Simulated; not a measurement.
# Ag6K2Se4, PBE: a self-consistent calculation at fixed positions

Program: an electronic-structure code (development build), plane waves with its own PAW datasets. The cell is a crystal's, with a point defect. It was generated, and needn't be a real material.

## Input

Lengths are in Å, energies in eV and positions fractional. Keys for the starting density, mixing and convergence are left out.

```yaml
crystal:
  lattice:
    - [-0.066464, 4.464386, 0.071412]
    - [8.456131, -2.358102, 0.103595]
    - [3.698821, -0.185998, -7.78152]
  atoms:
    - { symbol: Ag, position: [0.713199, 0.398109, 0.555542] }
    - { symbol: Ag, position: [0.3275, 0.668968, 0.39131] }
    - { symbol: K, position: [0.136772, 0.267455, 0.935547] }
    - { symbol: K, position: [0.865229, 0.746021, 0.021762] }
    - { symbol: Ag, position: [0.642885, 0.159571, 0.376517] }
    - { symbol: Ag, position: [0.390396, 0.825064, 0.670546] }
    - { symbol: Se, position: [0.464242, 0.008504, 0.784245] }
    - { symbol: Se, position: [0.518521, 0.944604, 0.237741] }
    - { symbol: Se, position: [0.240281, 0.403848, 0.290312] }
    - { symbol: Ag, position: [0.779002, 0.612565, 0.710137] }
    - { symbol: Ag, position: [0.992734, 0.069298, 0.628391] }
    - { symbol: Se, position: [0.937633, 0.835975, 0.457284] }
kpoints:
  mp_grid: { grid: [4, 3, 3], shift: [0.0, 0.0, 0.0] }
magnetization:
  spin_polarized: true
scf:
  occupations: { method: fermi_dirac, width: 0.0166 }
hamiltonian:
  pseudopotentials: { kind: paw }
  xc: pbe
total_charge: -1
basis:
  ecutwfc: 420
```

## Result

- Free energy: -70483.6923 eV per cell, -5873.6410 eV per atom (its zero depends on the PAW datasets)
- Energy extrapolated to zero smearing: -70483.6902 eV per cell
- Valence electrons: 197
- k-points at the start of the run: 19
- Spin: collinear
- Total spin moment of the cell: about 0.7 μB

Electrons near each atom are the smooth valence density's integral over a sphere (radii in Å: Ag 1.40, K 1.40, Se 1.40). The spheres may overlap, only waves up to 11 Å⁻¹ are summed, and the values aren't ionic charges. The spin moments are the program's own, from other spheres that don't overlap.

| Atom | Electrons | Spin moment, μB |
|---|---|---|
| Ag 1 | 17.96 | 0.02 |
| Ag 2 | 18.35 | 0.02 |
| K 3 | 7.84 | 0.02 |
| K 4 | 7.86 | 0.00 |
| Ag 5 | 18.08 | 0.01 |
| Ag 6 | 18.47 | 0.01 |
| Se 7 | 15.46 | 0.01 |
| Se 8 | 15.40 | 0.09 |
| Se 9 | 14.91 | 0.01 |
| Ag 10 | 18.33 | 0.02 |
| Ag 11 | 18.19 | 0.00 |
| Se 12 | 15.26 | 0.09 |

Long-wave Fourier components of the smooth valence density, as its integral over the cell times exp(-iG·r), in electrons:

| h k l | d, Å | Re | Im |
|---|---|---|---|
| 0 0 1 | 7.838 | -66.9 | 11.3 |
| 0 1 0 | 7.667 | 20.6 | 18.4 |
| 0 1 1 | 7.158 | -10.8 | 3.59 |
| 0 1 -1 | 4.610 | 11.1 | -14.0 |
| 1 -1 0 | 4.299 | -20.5 | 3.17 |
| 0 1 2 | 4.281 | -5.37 | -10.3 |
| 1 0 0 | 4.268 | -18.4 | 9.92 |
| 0 2 1 | 4.196 | 13.0 | 10.1 |
| 1 -1 -1 | 4.029 | -17.7 | -5.50 |
| 0 0 2 | 3.919 | -21.1 | 4.08 |
| 1 0 1 | 3.887 | -13.3 | -2.35 |
| 0 2 0 | 3.833 | 2.26 | 4.84 |
| 1 0 -1 | 3.624 | 17.2 | -22.6 |
| 0 2 2 | 3.579 | -19.2 | -11.3 |

This state isn't known to be the ground state.
